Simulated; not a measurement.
# Br3Mg, r2SCAN: a self-consistent calculation at fixed positions

Program: an electronic-structure code (development build), plane waves with its own PAW datasets. The cell is a known structure type with other elements put in, at an estimated volume. It was generated, and needn't be a real material.

## Input

Lengths are in Å, energies in eV and positions fractional. Keys for the starting density, mixing and convergence are left out.

```yaml
crystal:
  lattice:
    - [4.715359, 0.0, 0.0]
    - [0.0, 4.715359, 0.0]
    - [0.0, 0.0, 4.715359]
  atoms:
    - { symbol: Br, position: [0.0, 0.5, 0.5] }
    - { symbol: Br, position: [0.5, 0.0, 0.5] }
    - { symbol: Br, position: [0.5, 0.5, 0.0] }
    - { symbol: Mg, position: [0.0, 0.0, 0.0] }
kpoints:
  mp_grid: { grid: [4, 4, 4], shift: [0.0, 0.0, 0.0] }
magnetization:
  spin_polarized: false
scf:
  occupations: { method: fermi_dirac }
  lower_state_search: "off"
hamiltonian:
  pseudopotentials: { kind: paw }
  xc: r2scan
basis:
  ecutwfc: 500
```

## Result

- Free energy: -10306.3048 eV per cell, -2576.5762 eV per atom (its zero depends on the PAW datasets)
- Energy extrapolated to zero smearing: -10306.2261 eV per cell
- Valence electrons: 31
- k-points at the start of the run: 10
- Spin: not polarised

Electrons near each atom are the smooth valence density's integral over a sphere (radii in Å: Br 1.40, Mg 1.40). The spheres may overlap, only waves up to 11 Å⁻¹ are summed, and the values aren't ionic charges.

| Atom | Electrons |
|---|---|
| Br 1 | 6.01 |
| Br 2 | 6.01 |
| Br 3 | 6.01 |
| Mg 4 | 8.28 |

Long-wave Fourier components of the smooth valence density, as its integral over the cell times exp(-iG·r), in electrons:

| h k l | d, Å | Re | Im |
|---|---|---|---|
| 0 0 1 | 4.715 | 3.03 | 0.00 |
| 0 1 0 | 4.715 | 3.03 | 0.00 |
| 1 0 0 | 4.715 | 3.03 | 0.00 |
| 0 1 1 | 3.334 | 3.71 | 0.00 |
| 0 1 -1 | 3.334 | 3.71 | 0.00 |
| 1 0 1 | 3.334 | 3.71 | 0.00 |
| 1 0 -1 | 3.334 | 3.71 | 0.00 |
| 1 1 0 | 3.334 | 3.71 | 0.00 |
| 1 -1 0 | 3.334 | 3.71 | 0.00 |
| 1 1 1 | 2.722 | 13.6 | 0.00 |
| 1 1 -1 | 2.722 | 13.6 | 0.00 |
| 1 -1 1 | 2.722 | 13.6 | 0.00 |
| 1 -1 -1 | 2.722 | 13.6 | 0.00 |
| 0 0 2 | 2.358 | 10.9 | 0.00 |

This state isn't known to be the ground state.
